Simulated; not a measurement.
# Ga4Cl4Te4, PBE: a self-consistent calculation at fixed positions

Program: an electronic-structure code (development build), plane waves with its own PAW datasets. The cell is a slab in vacuum. It was generated, and needn't be a real material.

## Input

Lengths are in Å, energies in eV and positions fractional. Keys for the starting density, mixing and convergence are left out.

```yaml
crystal:
  lattice:
    - [5.845417, 0.0, 0.0]
    - [-0.030869, 14.522721, 0.0]
    - [0.0, 0.0, 19.08748185]
  atoms:
    - { symbol: Ga, position: [0.030265, 0.311223, 0.44580469] }
    - { symbol: Ga, position: [0.966475, 0.695009, 0.44329818] }
    - { symbol: Ga, position: [0.509817, 0.179738, 0.55590781] }
    - { symbol: Ga, position: [0.479799, 0.815201, 0.55671899] }
    - { symbol: Cl, position: [0.262658, 0.433085, 0.44365355] }
    - { symbol: Cl, position: [0.724246, 0.565271, 0.44328101] }
    - { symbol: Cl, position: [0.737741, 0.067425, 0.5457298] }
    - { symbol: Cl, position: [0.225839, 0.927893, 0.55267509] }
    - { symbol: Te, position: [0.266432, 0.160905, 0.4539277] }
    - { symbol: Te, position: [0.727261, 0.848425, 0.44643819] }
    - { symbol: Te, position: [0.716412, 0.343735, 0.54688434] }
    - { symbol: Te, position: [0.259807, 0.66538, 0.55425883] }
kpoints:
  mp_grid: { grid: [3, 2, 1], shift: [0.5, 0.5, 0.0] }
magnetization:
  spin_polarized: false
scf:
  occupations: { method: fermi_dirac }
hamiltonian:
  pseudopotentials: { kind: paw }
  xc: pbe
basis:
  ecutwfc: 420
```

## Result

- Free energy: -47373.0346 eV per cell, -3947.7529 eV per atom (its zero depends on the PAW datasets)
- Energy extrapolated to zero smearing: -47372.9980 eV per cell
- Valence electrons: 144
- k-points at the start of the run: 3
- Spin: not polarised

Electrons near each atom are the smooth valence density's integral over a sphere (radii in Å: Ga 1.40, Cl 1.28, Te 1.40). The spheres may overlap, only waves up to 11 Å⁻¹ are summed, and the values aren't ionic charges.

| Atom | Electrons |
|---|---|
| Ga 1 | 11.91 |
| Ga 2 | 11.76 |
| Ga 3 | 12.18 |
| Ga 4 | 12.02 |
| Cl 5 | 6.17 |
| Cl 6 | 6.13 |
| Cl 7 | 6.24 |
| Cl 8 | 6.19 |
| Te 9 | 14.16 |
| Te 10 | 14.08 |
| Te 11 | 14.03 |
| Te 12 | 14.06 |

Long-wave Fourier components of the smooth valence density, as its integral over the cell times exp(-iG·r), in electrons:

| h k l | d, Å | Re | Im |
|---|---|---|---|
| 0 0 1 | 19.087 | -134 | -0.33 |
| 0 1 0 | 14.523 | 1.98 | 0.43 |
| 0 1 1 | 11.558 | -2.40 | 4.38 |
| 0 1 -1 | 11.558 | -1.67 | -4.18 |
| 0 0 2 | 9.544 | 107 | 0.53 |
| 0 1 2 | 7.976 | 2.82 | -9.08 |
| 0 1 -2 | 7.976 | 1.48 | 6.10 |
| 0 2 0 | 7.261 | -40.2 | 1.89 |
| 0 2 1 | 6.787 | 38.7 | -2.25 |
| 0 2 -1 | 6.787 | 36.5 | -1.19 |
| 0 0 3 | 6.362 | -68.9 | -0.50 |
| 1 0 0 | 5.845 | -8.34 | -0.89 |
| 0 1 3 | 5.828 | -3.05 | 12.5 |
| 0 1 -3 | 5.828 | -1.32 | -6.00 |

This state isn't known to be the ground state.
